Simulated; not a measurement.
# P4Si2Mg2S, PBE: a self-consistent calculation at fixed positions

Program: an electronic-structure code (development build), plane waves with its own PAW datasets. The cell is a crystal's, with a point defect. It was generated, and needn't be a real material.

## Input

Lengths are in Å, energies in eV and positions fractional. Keys for the starting density, mixing and convergence are left out.

```yaml
crystal:
  lattice:
    - [-0.00405, 6.11761, -0.016658]
    - [6.10536, -0.00405, -0.002216]
    - [3.052608, 3.07146, -5.389241]
  atoms:
    - { symbol: P, position: [0.701024, 0.117304, 0.283921] }
    - { symbol: P, position: [0.864769, 0.92551, 0.760634] }
    - { symbol: P, position: [0.06403, 0.610011, 0.291254] }
    - { symbol: P, position: [0.397097, 0.313421, 0.715274] }
    - { symbol: Si, position: [0.99205, 0.989806, 0.012588] }
    - { symbol: Si, position: [0.672915, 0.298598, 0.460264] }
    - { symbol: Mg, position: [0.341689, 0.727073, 0.492645] }
    - { symbol: Mg, position: [0.498367, 0.519154, 0.963691] }
    - { symbol: S, position: [0.820735, 0.749977, 0.432878] }
kpoints:
  mp_grid: { grid: [4, 4, 4], shift: [0.0, 0.0, 0.0] }
magnetization:
  spin_polarized: true
scf:
  occupations: { method: fermi_dirac }
hamiltonian:
  pseudopotentials: { kind: paw }
  xc: pbe
total_charge: -1
basis:
  ecutwfc: 420
```

## Result

- Free energy: -9032.6559 eV per cell, -1003.6284 eV per atom (its zero depends on the PAW datasets)
- Energy extrapolated to zero smearing: -9032.5982 eV per cell
- Valence electrons: 55
- k-points at the start of the run: 36
- Spin: collinear, with every site's spin moment under 0.01 μB

Electrons near each atom are the smooth valence density's integral over a sphere (radii in Å: P 1.39, Si 1.40, Mg 1.40, S 1.32). The spheres may overlap, only waves up to 11 Å⁻¹ are summed, and the values aren't ionic charges.

| Atom | Electrons |
|---|---|
| P 1 | 5.07 |
| P 2 | 4.34 |
| P 3 | 5.21 |
| P 4 | 5.04 |
| Si 5 | 3.50 |
| Si 6 | 4.34 |
| Mg 7 | 8.95 |
| Mg 8 | 8.77 |
| S 9 | 6.08 |

Long-wave Fourier components of the smooth valence density, as its integral over the cell times exp(-iG·r), in electrons:

| h k l | d, Å | Re | Im |
|---|---|---|---|
| 0 0 1 | 5.380 | -6.71 | -1.00 |
| 1 0 1 | 5.330 | 1.92 | -3.46 |
| 0 1 1 | 5.312 | -0.11 | -8.08 |
| 0 1 0 | 5.308 | -6.15 | 9.87 |
| 1 0 0 | 5.306 | -8.19 | 1.99 |
| 1 -1 0 | 4.324 | 6.16 | 3.31 |
| 1 1 1 | 4.319 | 4.31 | 1.42 |
| 1 -1 1 | 3.376 | 13.0 | 7.48 |
| 1 1 2 | 3.375 | 12.2 | -8.08 |
| 1 -1 -1 | 3.365 | 13.0 | -10.6 |
| 1 1 0 | 3.361 | 13.9 | 6.28 |
| 1 0 2 | 3.101 | -12.7 | -6.50 |
| 0 1 2 | 3.093 | -11.1 | 6.60 |
| 0 1 -1 | 3.091 | -5.80 | -6.44 |

This state isn't known to be the ground state.
